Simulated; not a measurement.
# YCrO3, a composed functional: a self-consistent calculation at fixed positions

Program: an electronic-structure code (development build), plane waves with its own PAW datasets. The cell is a known structure type with other elements put in, at an estimated volume. It was generated, and needn't be a real material.

## Input

Lengths are in Å, energies in eV and positions fractional. Keys for the starting density, mixing and convergence are left out.

```yaml
crystal:
  lattice:
    - [3.7598594, 0.0, 0.0]
    - [0.0, 3.7598594, 0.0]
    - [0.0, 0.0, 3.7598594]
  atoms:
    - { symbol: "Y", position: [0.0, 0.0, 0.0], spin: 0.0 }
    - { symbol: Cr, position: [0.5, 0.5, 0.5], spin: 3.0 }
    - { symbol: O, position: [0.0, 0.5, 0.5], spin: 0.0 }
    - { symbol: O, position: [0.5, 0.0, 0.5], spin: 0.0 }
    - { symbol: O, position: [0.5, 0.5, 0.0], spin: 0.0 }
kpoints:
  mp_grid: { grid: [3, 3, 3], shift: [0, 0, 0] }
magnetization:
  spin_polarized: true
scf:
  occupations: { method: gaussian, width: 0.1411 }
hamiltonian:
  pseudopotentials: { kind: paw }
  xc: { preset: r2scan0, exx: 0.259 }
basis:
  ecutwfc: 500
```

## Result

The hybrid ran on the mesh above. Its free energy and density were then corrected to a 5×5×5 mesh, by adding the change that an r2SCAN run showed between the two meshes.

- Free energy: -8952.2139 eV per cell, -1790.4428 eV per atom (its zero depends on the PAW datasets)
- Valence electrons: 43
- k-points at the start of the run: 4
- Spin: collinear
- Total spin moment of the cell: about 3.0 μB

Electrons near each atom are the smooth valence density's integral over a sphere (radii in Å: Y 1.40, Cr 1.40, O 0.95). The spheres may overlap, only waves up to 11 Å⁻¹ are summed, and the values aren't ionic charges. The spin moments are the program's own, from other spheres that don't overlap.

| Atom | Electrons | Spin moment, μB |
|---|---|---|
| Y 1 | 8.55 | 0.01 |
| Cr 2 | 15.17 | 2.32 |
| O 3 | 5.87 | 0.04 |
| O 4 | 5.87 | 0.04 |
| O 5 | 5.87 | 0.04 |

Long-wave Fourier components of the smooth valence density, as the integral over the cell of the density times exp(-iG·r), in electrons:

| h k l | d, Å | Re | Im |
|---|---|---|---|
| 0 0 1 | 3.760 | -9.22 | 0.00 |
| 0 1 0 | 3.760 | -9.22 | 0.00 |
| 1 0 0 | 3.760 | -9.22 | 0.00 |
| 0 1 1 | 2.659 | 8.79 | 0.00 |
| 0 1 -1 | 2.659 | 8.79 | 0.00 |
| 1 0 1 | 2.659 | 8.79 | 0.00 |
| 1 0 -1 | 2.659 | 8.79 | 0.00 |
| 1 1 0 | 2.659 | 8.79 | 0.00 |
| 1 -1 0 | 2.659 | 8.79 | 0.00 |
| 1 1 1 | 2.171 | 6.37 | 0.00 |
| 1 1 -1 | 2.171 | 6.37 | 0.00 |
| 1 -1 1 | 2.171 | 6.37 | 0.00 |
| 1 -1 -1 | 2.171 | 6.37 | 0.00 |
| 0 0 2 | 1.880 | 17.0 | 0.00 |

This state isn't known to be the ground state. The atoms' spin moments are those before the correction to the finer mesh. A hybrid can settle in a wrong state on a partly filled d or f shell, so these values are doubtful.
